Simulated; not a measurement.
# IrPt3N, PBEsol with spin-orbit coupling: a self-consistent calculation at fixed positions

Program: an electronic-structure code (development build), plane waves with its own PAW datasets. The cell is a known structure type with other elements put in, at an estimated volume. It was generated, and needn't be a real material.

## Input

Lengths are in Å, energies in eV and positions fractional. Keys for the starting density, mixing and convergence are left out.

```yaml
crystal:
  lattice:
    - [4.01981, 0.0, 0.0]
    - [0.0, 4.01981, 0.0]
    - [0.0, 0.0, 4.01981]
  atoms:
    - { symbol: Ir, position: [0.0, 0.0, 0.0], spin: 1, spin_axis: [0.0, 0.0, 1.0] }
    - { symbol: Pt, position: [0.0, 0.5, 0.5] }
    - { symbol: Pt, position: [0.5, 0.0, 0.5] }
    - { symbol: Pt, position: [0.5, 0.5, 0.0] }
    - { symbol: "N", position: [0.5, 0.5, 0.5] }
kpoints:
  mp_grid: { grid: [5, 5, 5], shift: [0.0, 0.0, 0.0] }
magnetization:
  noncollinear: true
  spin_orbit: true
scf:
  occupations: { method: fermi_dirac, width: 0.0375 }
hamiltonian:
  pseudopotentials: { kind: paw_fr }
  xc: pbesol
basis:
  ecutwfc: 420
```

## Result

- Free energy: -49458.1431 eV per cell, -9891.6286 eV per atom (its zero depends on the PAW datasets)
- Energy extrapolated to zero smearing: -49458.1327 eV per cell
- Valence electrons: 76
- k-points at the start of the run: 18
- Spin: spinor wavefunctions, with every site's spin moment under 0.01 μB

Electrons near each atom are the smooth valence density's integral over a sphere (radii in Å: Ir 1.40, Pt 1.40, N 1.02). The spheres may overlap, only waves up to 11 Å⁻¹ are summed, and the values aren't ionic charges.

| Atom | Electrons |
|---|---|
| Ir 1 | 15.88 |
| Pt 2 | 17.38 |
| Pt 3 | 17.38 |
| Pt 4 | 17.38 |
| N 5 | 5.37 |

Long-wave Fourier components of the smooth valence density, as its integral over the cell times exp(-iG·r), in electrons:

| h k l | d, Å | Re | Im |
|---|---|---|---|
| 0 0 1 | 4.020 | -4.74 | 0.00 |
| 0 1 0 | 4.020 | -4.74 | 0.00 |
| 1 0 0 | 4.020 | -4.74 | 0.00 |
| 0 1 1 | 2.842 | 2.18 | 0.00 |
| 0 1 -1 | 2.842 | 2.18 | 0.00 |
| 1 0 1 | 2.842 | 2.18 | 0.00 |
| 1 0 -1 | 2.842 | 2.18 | 0.00 |
| 1 1 0 | 2.842 | 2.18 | 0.00 |
| 1 -1 0 | 2.842 | 2.18 | 0.00 |
| 1 1 1 | 2.321 | 28.8 | 0.00 |
| 1 1 -1 | 2.321 | 28.8 | 0.00 |
| 1 -1 1 | 2.321 | 28.8 | 0.00 |
| 1 -1 -1 | 2.321 | 28.8 | 0.00 |
| 0 0 2 | 2.010 | 27.1 | 0.00 |

This state isn't known to be the ground state.
